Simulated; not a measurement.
# CuCoS4Pr2F2, LDA: a self-consistent calculation at fixed positions

Program: an electronic-structure code (development build), plane waves with its own PAW datasets. The cell is a stack of two films. It was generated, and needn't be a real material.

## Input

Lengths are in Å, energies in eV and positions fractional. Keys for the starting density, mixing and convergence are left out.

```yaml
crystal:
  lattice:
    - [7.221461, -0.029753, -0.04064]
    - [-0.432775, 3.562666, 0.025232]
    - [-0.042695, 0.046431, 7.48895]
  atoms:
    - { symbol: Cu, position: [0.655849, 0.72746, 0.26851], spin: 1.0 }
    - { symbol: Co, position: [0.137511, 0.458947, 0.079447], spin: 3.0 }
    - { symbol: S, position: [0.960366, 0.885226, 0.197236] }
    - { symbol: S, position: [0.328386, 0.555983, 0.294306] }
    - { symbol: S, position: [0.351721, 0.44795, 0.547089] }
    - { symbol: S, position: [0.069537, 0.904826, 0.822615] }
    - { symbol: Pr, position: [0.954317, 0.438226, 0.587798], spin: 2.0 }
    - { symbol: Pr, position: [0.466346, 0.980369, 0.785842], spin: 2.0 }
    - { symbol: F, position: [0.716501, 0.871145, 0.543713] }
    - { symbol: F, position: [0.706311, 0.464339, 0.845178] }
kpoints:
  mp_grid: { grid: [3, 5, 3], shift: [0.5, 0.5, 0.0] }
magnetization:
  spin_polarized: true
scf:
  occupations: { method: methfessel_paxton, width: 0.0157 }
hamiltonian:
  pseudopotentials: { kind: paw }
  xc: lda
basis:
  ecutwfc: 420
```

## Result

- Free energy: -30194.4129 eV per cell, -3019.4413 eV per atom (its zero depends on the PAW datasets)
- Energy extrapolated to zero smearing: -30194.4131 eV per cell
- Valence electrons: 100
- k-points at the start of the run: 23
- Spin: collinear
- Total spin moment of the cell: about 6.1 μB

Electrons near each atom are the smooth valence density's integral over a sphere (radii in Å: Cu 1.40, Co 1.39, S 1.32, Pr 1.40, F 0.96). The spheres may overlap, only waves up to 11 Å⁻¹ are summed, and the values aren't ionic charges. The spin moments are the program's own, from other spheres that don't overlap.

| Atom | Electrons | Spin moment, μB |
|---|---|---|
| Cu 1 | 18.41 | 0.02 |
| Co 2 | 16.64 | 1.32 |
| S 3 | 5.29 | 0.06 |
| S 4 | 5.71 | 0.04 |
| S 5 | 5.75 | -0.02 |
| S 6 | 5.42 | 0.00 |
| Pr 7 | 10.48 | 1.99 |
| Pr 8 | 10.49 | 1.98 |
| F 9 | 6.68 | 0.00 |
| F 10 | 6.65 | -0.01 |

Long-wave Fourier components of the smooth valence density, as its integral over the cell times exp(-iG·r), in electrons:

| h k l | d, Å | Re | Im |
|---|---|---|---|
| 0 0 1 | 7.488 | -0.02 | -5.47 |
| 1 0 0 | 7.165 | 1.21 | 6.94 |
| 1 0 -1 | 5.202 | 4.45 | -12.4 |
| 1 0 1 | 5.152 | 9.30 | -13.2 |
| 0 0 2 | 3.744 | -13.7 | -8.58 |
| 2 0 0 | 3.583 | -3.94 | -21.6 |
| 0 1 0 | 3.561 | -17.4 | 17.4 |
| 1 -1 0 | 3.360 | 5.91 | 18.2 |
| 1 0 -2 | 3.332 | 26.5 | 5.19 |
| 1 0 2 | 3.305 | 6.56 | -29.7 |
| 2 0 -1 | 3.244 | 17.0 | -25.4 |
| 0 1 1 | 3.231 | 8.73 | 4.30 |
| 2 0 1 | 3.220 | -15.7 | -5.21 |
| 0 1 -1 | 3.200 | -21.5 | -14.6 |

A later search on this cell and these settings reached a state 6.6 meV per atom lower, so the state above isn't the ground state. An open f shell has many self-consistent states, and a run often ends in a higher one.
